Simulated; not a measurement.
# Sc5Os2C8, a composed functional: a self-consistent calculation at fixed positions

Program: an electronic-structure code (development build), plane waves with its own PAW datasets. The cell is a crystal's, with a point defect. It was generated, and needn't be a real material.

## Input

Lengths are in Å, energies in eV and positions fractional. Keys for the starting density, mixing and convergence are left out.

```yaml
crystal:
  lattice:
    - [0.000465, 4.33894, 0.058007]
    - [6.12355, -2.168806, -0.01706]
    - [1.643473, -0.082894, -6.22928]
  atoms:
    - { symbol: Sc, position: [0.51244, 0.005863, 0.000231] }
    - { symbol: Sc, position: [0.49839, 0.999397, 0.497295] }
    - { symbol: Sc, position: [0.79922, 0.618458, 0.094883] }
    - { symbol: Sc, position: [0.172834, 0.373393, 0.411812] }
    - { symbol: Sc, position: [0.821729, 0.608649, 0.600357] }
    - { symbol: Os, position: [0.976874, 0.980504, 0.739902] }
    - { symbol: Os, position: [0.998053, 0.00631, 0.254818] }
    - { symbol: C, position: [0.781189, 0.262052, 0.691236] }
    - { symbol: C, position: [0.539214, 0.736709, 0.329203] }
    - { symbol: C, position: [0.230111, 0.755964, 0.304849] }
    - { symbol: C, position: [0.456763, 0.244755, 0.680666] }
    - { symbol: C, position: [0.553874, 0.739203, 0.815864] }
    - { symbol: C, position: [0.796734, 0.262656, 0.176359] }
    - { symbol: C, position: [0.485818, 0.276086, 0.189396] }
    - { symbol: C, position: [0.218577, 0.731019, 0.81836] }
kpoints:
  mp_grid: { grid: [5, 3, 3], shift: [0.5, 0.5, 0.5] }
magnetization:
  spin_polarized: false
scf:
  occupations: { method: gaussian, width: 0.2087 }
  lower_state_search: "off"
hamiltonian:
  pseudopotentials: { kind: paw }
  xc:
    exchange: { pbe: { weight: 1.0, kappa: 0.909, mu: 0.2637 } }
    correlation: pbesol
basis:
  ecutwfc: 420
```

## Result

- Free energy: -35734.4191 eV per cell, -2382.2946 eV per atom (its zero depends on the PAW datasets)
- Energy extrapolated to zero smearing: -35734.3552 eV per cell
- Valence electrons: 119
- k-points at the start of the run: 23
- Spin: not polarised

Electrons near each atom are the smooth valence density's integral over a sphere (radii in Å: Sc 1.40, Os 1.40, C 1.06). The spheres may overlap, only waves up to 11 Å⁻¹ are summed, and the values aren't ionic charges.

| Atom | Electrons |
|---|---|
| Sc 1 | 10.24 |
| Sc 2 | 10.43 |
| Sc 3 | 10.20 |
| Sc 4 | 10.15 |
| Sc 5 | 10.19 |
| Os 6 | 15.46 |
| Os 7 | 15.37 |
| C 8 | 4.31 |
| C 9 | 4.35 |
| C 10 | 4.35 |
| C 11 | 4.31 |
| C 12 | 4.33 |
| C 13 | 4.34 |
| C 14 | 4.27 |
| C 15 | 4.14 |

Long-wave Fourier components of the smooth valence density, as its integral over the cell times exp(-iG·r), in electrons:

| h k l | d, Å | Re | Im |
|---|---|---|---|
| 0 0 1 | 6.231 | -9.00 | -4.84 |
| 0 1 0 | 5.924 | 23.4 | 6.28 |
| 0 1 1 | 4.967 | -1.50 | 7.89 |
| 1 0 0 | 4.083 | 7.80 | 10.5 |
| 1 -1 0 | 4.064 | 6.84 | -6.08 |
| 0 1 -1 | 3.836 | 7.68 | 2.13 |
| 1 -1 -1 | 3.593 | -6.48 | -3.47 |
| 1 0 1 | 3.517 | -8.65 | 5.59 |
| 1 0 -1 | 3.321 | 0.87 | 7.33 |
| 1 -1 1 | 3.242 | 2.01 | -6.38 |
| 0 0 2 | 3.115 | -11.4 | -6.89 |
| 0 1 2 | 3.100 | -11.9 | 4.91 |
| 0 2 1 | 2.984 | 0.58 | -6.02 |
| 0 2 0 | 2.962 | 13.7 | -4.62 |

This state isn't known to be the ground state.
